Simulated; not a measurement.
# BeK4As2, a composed functional: a self-consistent calculation at fixed positions

Program: an electronic-structure code (development build), plane waves with its own PAW datasets. The cell is strained, with displaced atoms. It was generated, and needn't be a real material.

## Input

Lengths are in Å, energies in eV and positions fractional. Keys for the starting density, mixing and convergence are left out.

```yaml
crystal:
  lattice:
    - [2.902706, 5.090924, 0.113922]
    - [-3.016661, 5.156716, 0.003474]
    - [0.205191, -3.313267, 8.345828]
  atoms:
    - { symbol: Be, position: [0.996082, 0.993511, 0.99656] }
    - { symbol: K, position: [0.373168, 0.374667, 0.126449] }
    - { symbol: K, position: [0.634368, 0.616173, 0.872692] }
    - { symbol: As, position: [0.078497, 0.079247, 0.235749] }
    - { symbol: As, position: [0.922182, 0.92009, 0.766444] }
    - { symbol: K, position: [0.214651, 0.203414, 0.62865] }
    - { symbol: K, position: [0.782419, 0.796188, 0.372325] }
kpoints:
  mp_grid: { grid: [4, 4, 2], shift: [0.5, 0.0, 0.0] }
magnetization:
  spin_polarized: false
scf:
  occupations: { method: fermi_dirac, width: 0.0237 }
  lower_state_search: "off"
hamiltonian:
  pseudopotentials: { kind: paw }
  xc: { exchange: r2scan, correlation: pbe }
basis:
  ecutwfc: 500
```

## Result

- Free energy: -15995.5579 eV per cell, -2285.0797 eV per atom (its zero depends on the PAW datasets)
- Energy extrapolated to zero smearing: -15995.5579 eV per cell
- Valence electrons: 68
- k-points at the start of the run: 16
- Spin: not polarised

Electrons near each atom are the smooth valence density's integral over a sphere (radii in Å: Be 1.31, K 1.40, As 1.40). The spheres may overlap, only waves up to 11 Å⁻¹ are summed, and the values aren't ionic charges.

| Atom | Electrons |
|---|---|
| Be 1 | 2.37 |
| K 2 | 7.81 |
| K 3 | 7.81 |
| As 4 | 14.15 |
| As 5 | 14.20 |
| K 6 | 7.82 |
| K 7 | 7.83 |

Long-wave Fourier components of the smooth valence density, as its integral over the cell times exp(-iG·r), in electrons:

| h k l | d, Å | Re | Im |
|---|---|---|---|
| 0 0 1 | 8.379 | 4.56 | 0.06 |
| 0 1 0 | 5.046 | 18.3 | -0.18 |
| 1 0 0 | 5.016 | 17.9 | 0.24 |
| 1 1 -1 | 4.995 | 18.1 | 0.24 |
| 0 1 -1 | 4.822 | 3.41 | 0.09 |
| 1 1 0 | 4.784 | 3.32 | -0.04 |
| 1 0 -1 | 4.631 | 4.49 | -0.09 |
| 0 0 2 | 4.189 | -24.0 | 0.39 |
| 1 0 1 | 4.038 | -13.9 | 0.44 |
| 0 1 1 | 3.952 | -14.7 | -0.29 |
| 1 1 -2 | 3.924 | -14.0 | -0.01 |
| 0 1 -2 | 3.645 | 2.63 | -0.02 |
| 1 1 1 | 3.632 | 2.54 | 0.34 |
| 1 0 -2 | 3.492 | 3.12 | -0.30 |

This state isn't known to be the ground state.
